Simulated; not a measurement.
# Re4N8, PBE: a self-consistent calculation at fixed positions

Program: an electronic-structure code (development build), plane waves with its own PAW datasets. The cell is a slab in vacuum. It was generated, and needn't be a real material.

## Input

Lengths are in Å, energies in eV and positions fractional. Keys for the starting density, mixing and convergence are left out.

```yaml
crystal:
  lattice:
    - [3.68445, 0.0, 0.0]
    - [-1.834535, -4.677742, 0.0]
    - [0.0, 0.0, 18.446863]
  atoms:
    - { symbol: Re, position: [0.375452, 0.190402, 0.209189] }
    - { symbol: Re, position: [0.616029, 0.296499, 0.033436] }
    - { symbol: Re, position: [0.642641, 0.786973, 0.318225] }
    - { symbol: Re, position: [0.347523, 0.686302, 0.149041] }
    - { symbol: "N", position: [0.199143, 0.048759, 0.10378] }
    - { symbol: "N", position: [0.827516, 0.480087, 0.27636] }
    - { symbol: "N", position: [0.789747, 0.95804, 0.064861] }
    - { symbol: "N", position: [0.193968, 0.512421, 0.252339] }
    - { symbol: "N", position: [0.267803, 0.016229, 0.318161] }
    - { symbol: "N", position: [0.766118, 0.503493, 0.140142] }
    - { symbol: "N", position: [0.735918, 0.987081, 0.211413] }
    - { symbol: "N", position: [0.293395, 0.518196, 0.037784] }
kpoints:
  mp_grid: { grid: [5, 4, 1], shift: [0.5, 0.5, 0.0] }
magnetization:
  spin_polarized: false
scf:
  occupations: { method: fermi_dirac }
  lower_state_search: "off"
hamiltonian:
  pseudopotentials: { kind: paw }
  xc: pbe
basis:
  ecutwfc: 420
```

## Result

- Free energy: -46533.4992 eV per cell, -3877.7916 eV per atom (its zero depends on the PAW datasets)
- Energy extrapolated to zero smearing: -46533.3876 eV per cell
- Valence electrons: 100
- k-points at the start of the run: 10
- Spin: not polarised

Electrons near each atom are the smooth valence density's integral over a sphere (radii in Å: Re 1.40, N 1.02). The spheres may overlap, only waves up to 11 Å⁻¹ are summed, and the values aren't ionic charges.

| Atom | Electrons |
|---|---|
| Re 1 | 14.18 |
| Re 2 | 13.80 |
| Re 3 | 13.65 |
| Re 4 | 14.15 |
| N 5 | 4.97 |
| N 6 | 5.17 |
| N 7 | 4.77 |
| N 8 | 5.32 |
| N 9 | 4.74 |
| N 10 | 4.99 |
| N 11 | 5.04 |
| N 12 | 4.82 |

Long-wave Fourier components of the smooth valence density, as the integral over the cell of the density times exp(-iG·r), in electrons:

| h k l | d, Å | Re | Im |
|---|---|---|---|
| 0 0 1 | 18.447 | 35.4 | -71.6 |
| 0 0 2 | 9.223 | -21.4 | -27.2 |
| 0 0 3 | 6.149 | 4.67 | 0.59 |
| 0 1 0 | 4.678 | -1.17 | 0.20 |
| 0 0 4 | 4.612 | 6.43 | -15.4 |
| 0 1 1 | 4.534 | -0.34 | -12.0 |
| 0 1 -1 | 4.534 | -11.1 | -8.79 |
| 0 1 2 | 4.172 | -11.1 | -5.08 |
| 0 1 -2 | 4.172 | 2.69 | -13.6 |
| 0 1 3 | 3.723 | 1.79 | 0.14 |
| 0 1 -3 | 3.723 | -0.68 | -0.83 |
| 0 0 5 | 3.689 | -2.28 | -4.73 |
| 1 0 0 | 3.430 | -20.9 | -0.79 |
| 1 -1 0 | 3.426 | 1.16 | -1.24 |

This state isn't known to be the ground state.
